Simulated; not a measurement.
# Sm2Ag9Au, PBE: a self-consistent calculation at fixed positions

Program: an electronic-structure code (development build), plane waves with its own PAW datasets. The cell is a crystal's, with a point defect. It was generated, and needn't be a real material.

## Input

Lengths are in Å, energies in eV and positions fractional. Keys for the starting density, mixing and convergence are left out.

```yaml
crystal:
  lattice:
    - [2.838825, 4.904012, -0.062945]
    - [-2.903173, 4.882447, 4.465423]
    - [2.82686, -4.955819, 4.496847]
  atoms:
    - { symbol: Sm, position: [0.999787, 0.995933, 0.001014] }
    - { symbol: Sm, position: [0.994259, 0.503676, 0.499998] }
    - { symbol: Ag, position: [0.330024, 0.674334, 0.328535] }
    - { symbol: Ag, position: [0.33946, 0.170137, 0.834214] }
    - { symbol: Ag, position: [0.664952, 0.838458, 0.154749] }
    - { symbol: Ag, position: [0.66483, 0.329969, 0.665707] }
    - { symbol: Au, position: [0.495865, 0.498959, 0.996846] }
    - { symbol: Ag, position: [0.507549, 0.999894, 0.504713] }
    - { symbol: Ag, position: [0.502275, 0.242045, 0.243651] }
    - { symbol: Ag, position: [0.511131, 0.74738, 0.758002] }
    - { symbol: Ag, position: [0.994895, 0.508263, 0.002748] }
    - { symbol: Ag, position: [0.003556, 0.995666, 0.503142] }
kpoints:
  mp_grid: { grid: [4, 3, 3], shift: [0.5, 0.5, 0.0] }
magnetization:
  spin_polarized: false
scf:
  occupations: { method: fermi_dirac }
  lower_state_search: "off"
hamiltonian:
  pseudopotentials: { kind: paw }
  xc: pbe
basis:
  ecutwfc: 420
```

## Result

- Free energy: -97946.2584 eV per cell, -8162.1882 eV per atom (its zero depends on the PAW datasets)
- Energy extrapolated to zero smearing: -97945.2962 eV per cell
- Valence electrons: 222
- k-points at the start of the run: 18
- Spin: not polarised

Electrons near each atom are the smooth valence density's integral over a sphere (radii in Å: Sm 1.40, Ag 1.40, Au 1.40). The spheres may overlap, only waves up to 11 Å⁻¹ are summed, and the values aren't ionic charges.

| Atom | Electrons |
|---|---|
| Sm 1 | 13.58 |
| Sm 2 | 13.57 |
| Ag 3 | 18.15 |
| Ag 4 | 18.17 |
| Ag 5 | 18.19 |
| Ag 6 | 18.15 |
| Au 7 | 17.89 |
| Ag 8 | 18.15 |
| Ag 9 | 18.13 |
| Ag 10 | 18.16 |
| Ag 11 | 18.16 |
| Ag 12 | 18.13 |

Long-wave Fourier components of the smooth valence density, as its integral over the cell times exp(-iG·r), in electrons:

| h k l | d, Å | Re | Im |
|---|---|---|---|
| 0 1 0 | 6.661 | 2.05 | 1.71 |
| 0 0 1 | 6.619 | 2.87 | 1.14 |
| 0 1 -1 | 4.944 | -39.9 | 2.34 |
| 1 0 0 | 4.920 | -40.4 | 2.31 |
| 1 1 -1 | 4.911 | -40.0 | 1.76 |
| 1 0 -1 | 4.838 | -0.09 | 1.62 |
| 1 1 0 | 4.741 | -1.83 | 3.23 |
| 0 1 1 | 4.480 | -7.38 | 0.48 |
| 1 -1 0 | 3.467 | -2.05 | -2.05 |
| 1 1 -2 | 3.449 | -4.83 | -0.45 |
| 1 2 -1 | 3.425 | -2.23 | -2.17 |
| 1 0 1 | 3.419 | -3.20 | -1.40 |
| 1 -1 -1 | 3.351 | 19.2 | -2.61 |
| 1 0 -2 | 3.337 | 18.9 | 2.27 |

This state isn't known to be the ground state.
